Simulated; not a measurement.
# Os2As4, PBE: a self-consistent calculation at fixed positions

Program: an electronic-structure code (development build), plane waves with its own PAW datasets. The cell is a known structure type with other elements put in, at an estimated volume. It was generated, and needn't be a real material.

## Input

Lengths are in Å, energies in eV and positions fractional. Keys for the starting density, mixing and convergence are left out.

```yaml
crystal:
  lattice:
    - [5.305837, 0.0, 0.0]
    - [0.0, 6.129634, 0.0]
    - [0.0, 0.0, 3.03064]
  atoms:
    - { symbol: Os, position: [0.0, 0.0, 0.0] }
    - { symbol: Os, position: [0.5, 0.5, 0.5] }
    - { symbol: As, position: [0.1614, 0.3725, 0.0] }
    - { symbol: As, position: [0.8386, 0.6275, 0.0] }
    - { symbol: As, position: [0.6614, 0.1275, 0.5] }
    - { symbol: As, position: [0.3386, 0.8725, 0.5] }
kpoints:
  mp_grid: { grid: [4, 3, 6], shift: [0.0, 0.0, 0.0] }
magnetization:
  spin_polarized: false
scf:
  occupations: { method: fermi_dirac, width: 0.01 }
  lower_state_search: "off"
hamiltonian:
  pseudopotentials: { kind: paw }
  xc: pbe
basis:
  ecutwfc: 420
```

## Result

- Free energy: -42194.4679 eV per cell, -7032.4113 eV per atom (its zero depends on the PAW datasets)
- Energy extrapolated to zero smearing: -42194.4679 eV per cell
- Valence electrons: 92
- k-points at the start of the run: 24
- Spin: not polarised

Electrons near each atom are the smooth valence density's integral over a sphere (radii in Å: Os 1.40, As 1.40). The spheres may overlap, only waves up to 11 Å⁻¹ are summed, and the values aren't ionic charges.

| Atom | Electrons |
|---|---|
| Os 1 | 15.18 |
| Os 2 | 15.18 |
| As 3 | 14.51 |
| As 4 | 14.51 |
| As 5 | 14.51 |
| As 6 | 14.51 |

Long-wave Fourier components of the smooth valence density, as its integral over the cell times exp(-iG·r), in electrons:

| h k l | d, Å | Re | Im |
|---|---|---|---|
| 1 1 0 | 4.012 | 5.82 | 0.00 |
| 1 -1 0 | 4.012 | 5.82 | 0.00 |
| 0 2 0 | 3.065 | 17.2 | 0.00 |
| 0 1 1 | 2.717 | -9.72 | 0.00 |
| 0 1 -1 | 2.717 | -9.72 | 0.00 |
| 1 2 0 | 2.654 | 31.1 | 0.00 |
| 1 -2 0 | 2.654 | -31.1 | 0.00 |
| 2 0 0 | 2.653 | -0.53 | 0.00 |
| 1 0 1 | 2.632 | 35.2 | 0.00 |
| 1 0 -1 | 2.632 | 35.2 | 0.00 |
| 2 1 0 | 2.435 | -22.2 | 0.00 |
| 2 -1 0 | 2.435 | 22.2 | 0.00 |
| 1 1 1 | 2.418 | -20.8 | 0.00 |
| 1 1 -1 | 2.418 | -20.8 | 0.00 |

This state isn't known to be the ground state.
